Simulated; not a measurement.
# Ti3Ni27Mg6, r2SCAN: a self-consistent calculation at fixed positions

Program: an electronic-structure code (development build), plane waves with its own PAW datasets. The cell is a slab in vacuum. It was generated, and needn't be a real material.

## Input

Lengths are in Å, energies in eV and positions fractional. Keys for the starting density, mixing and convergence are left out.

```yaml
crystal:
  lattice:
    - [8.158487, 0.0, 0.0]
    - [-1.021433, 4.694751, 0.0]
    - [0.0, 0.0, 23.275106]
  atoms:
    - { symbol: Ti, position: [0.984664, 0.127132, 0.037441] }
    - { symbol: Ti, position: [0.865834, 0.602832, 0.20831] }
    - { symbol: Ti, position: [0.767478, 0.10596, 0.380463] }
    - { symbol: Ni, position: [0.427481, 0.855798, 0.125348] }
    - { symbol: Ni, position: [0.319309, 0.355239, 0.296754] }
    - { symbol: Ni, position: [0.211567, 0.869248, 0.467148] }
    - { symbol: Ni, position: [0.901489, 0.100671, 0.149289] }
    - { symbol: Ni, position: [0.791764, 0.635152, 0.322038] }
    - { symbol: Ni, position: [0.694247, 0.120333, 0.495829] }
    - { symbol: Ni, position: [0.934087, 0.618498, 0.094956] }
    - { symbol: Ni, position: [0.840354, 0.100181, 0.268169] }
    - { symbol: Ni, position: [0.728203, 0.632872, 0.437657] }
    - { symbol: Ni, position: [0.221197, 0.740943, 0.057939] }
    - { symbol: Ni, position: [0.111548, 0.24665, 0.223382] }
    - { symbol: Ni, position: [0.013822, 0.761561, 0.39392] }
    - { symbol: Ni, position: [0.16093, 0.991799, 0.139625] }
    - { symbol: Ni, position: [0.07169, 0.513149, 0.305235] }
    - { symbol: Ni, position: [0.962316, 0.000561, 0.480946] }
    - { symbol: Ni, position: [0.1612, 0.483393, 0.141203] }
    - { symbol: Ni, position: [0.056713, 0.974062, 0.308826] }
    - { symbol: Ni, position: [0.94735, 0.486817, 0.479129] }
    - { symbol: Ni, position: [0.737112, 0.484924, 0.026021] }
    - { symbol: Ni, position: [0.635048, 0.001939, 0.190836] }
    - { symbol: Ni, position: [0.516648, 0.493305, 0.365334] }
    - { symbol: Ni, position: [0.679549, 0.255338, 0.11061] }
    - { symbol: Ni, position: [0.568577, 0.752673, 0.279948] }
    - { symbol: Ni, position: [0.458032, 0.237794, 0.450568] }
    - { symbol: Ni, position: [0.675318, 0.740371, 0.10979] }
    - { symbol: Ni, position: [0.566183, 0.224944, 0.284219] }
    - { symbol: Ni, position: [0.458847, 0.738968, 0.449833] }
    - { symbol: Mg, position: [0.385944, 0.343881, 0.066884] }
    - { symbol: Mg, position: [0.290328, 0.817867, 0.235189] }
    - { symbol: Mg, position: [0.190959, 0.331988, 0.402858] }
    - { symbol: Mg, position: [0.551794, 0.889769, 0.015791] }
    - { symbol: Mg, position: [0.448528, 0.399166, 0.182203] }
    - { symbol: Mg, position: [0.339124, 0.892919, 0.353569] }
kpoints:
  mp_grid: { grid: [3, 4, 1], shift: [0.0, 0.5, 0.0] }
magnetization:
  spin_polarized: false
scf:
  occupations: { method: cold, width: 0.0522 }
  lower_state_search: "off"
hamiltonian:
  pseudopotentials: { kind: paw }
  xc: r2scan
basis:
  ecutwfc: 500
```

## Result

- Free energy: -176885.0173 eV per cell, -4913.4727 eV per atom (its zero depends on the PAW datasets)
- Energy extrapolated to zero smearing: -176885.0159 eV per cell
- Valence electrons: 582
- k-points at the start of the run: 6
- Spin: not polarised

Electrons near each atom are the smooth valence density's integral over a sphere (radii in Å: Ti 1.40, Ni 1.38, Mg 1.40). The spheres may overlap, only waves up to 11 Å⁻¹ are summed, and the values aren't ionic charges.

| Atom | Electrons |
|---|---|
| Ti 1 | 10.43 |
| Ti 2 | 10.56 |
| Ti 3 | 10.56 |
| Ni 4 | 18.06 |
| Ni 5 | 18.05 |
| Ni 6 | 17.70 |
| Ni 7 | 18.00 |
| Ni 8 | 17.94 |
| Ni 9 | 17.42 |
| Ni 10 | 17.94 |
| Ni 11 | 17.96 |
| Ni 12 | 17.78 |
| Ni 13 | 17.70 |
| Ni 14 | 18.02 |
| Ni 15 | 17.98 |
| Ni 16 | 17.95 |
| Ni 17 | 17.97 |
| Ni 18 | 17.70 |
| Ni 19 | 18.05 |
| Ni 20 | 18.13 |
| Ni 21 | 17.66 |
| Ni 22 | 17.58 |
| Ni 23 | 18.07 |
| Ni 24 | 18.02 |
| Ni 25 | 18.09 |
| Ni 26 | 18.01 |
| Ni 27 | 17.71 |
| Ni 28 | 18.08 |
| Ni 29 | 17.96 |
| Ni 30 | 17.74 |
| Mg 31 | 9.08 |
| Mg 32 | 9.18 |
| Mg 33 | 9.11 |
| Mg 34 | 8.89 |
| Mg 35 | 9.15 |
| Mg 36 | 9.23 |

Long-wave Fourier components of the smooth valence density, as its integral over the cell times exp(-iG·r), in electrons:

| h k l | d, Å | Re | Im |
|---|---|---|---|
| 0 0 1 | 23.275 | -34.4 | -362 |
| 0 0 2 | 11.638 | 12.1 | -5.48 |
| 1 0 0 | 7.972 | 14.0 | 35.1 |
| 0 0 3 | 7.758 | -44.2 | -119 |
| 1 0 1 | 7.542 | 7.74 | -8.91 |
| 1 0 -1 | 7.542 | -12.2 | 6.40 |
| 1 0 2 | 6.577 | 2.54 | 8.41 |
| 1 0 -2 | 6.577 | -3.33 | 29.1 |
| 0 0 4 | 5.819 | 7.42 | -12.2 |
| 1 0 3 | 5.560 | -11.4 | 1.66 |
| 1 0 -3 | 5.560 | -16.2 | -5.21 |
| 1 0 4 | 4.700 | 10.9 | 12.8 |
| 1 0 -4 | 4.700 | -3.76 | 25.3 |
| 0 1 0 | 4.695 | 8.50 | 24.0 |

This state isn't known to be the ground state.
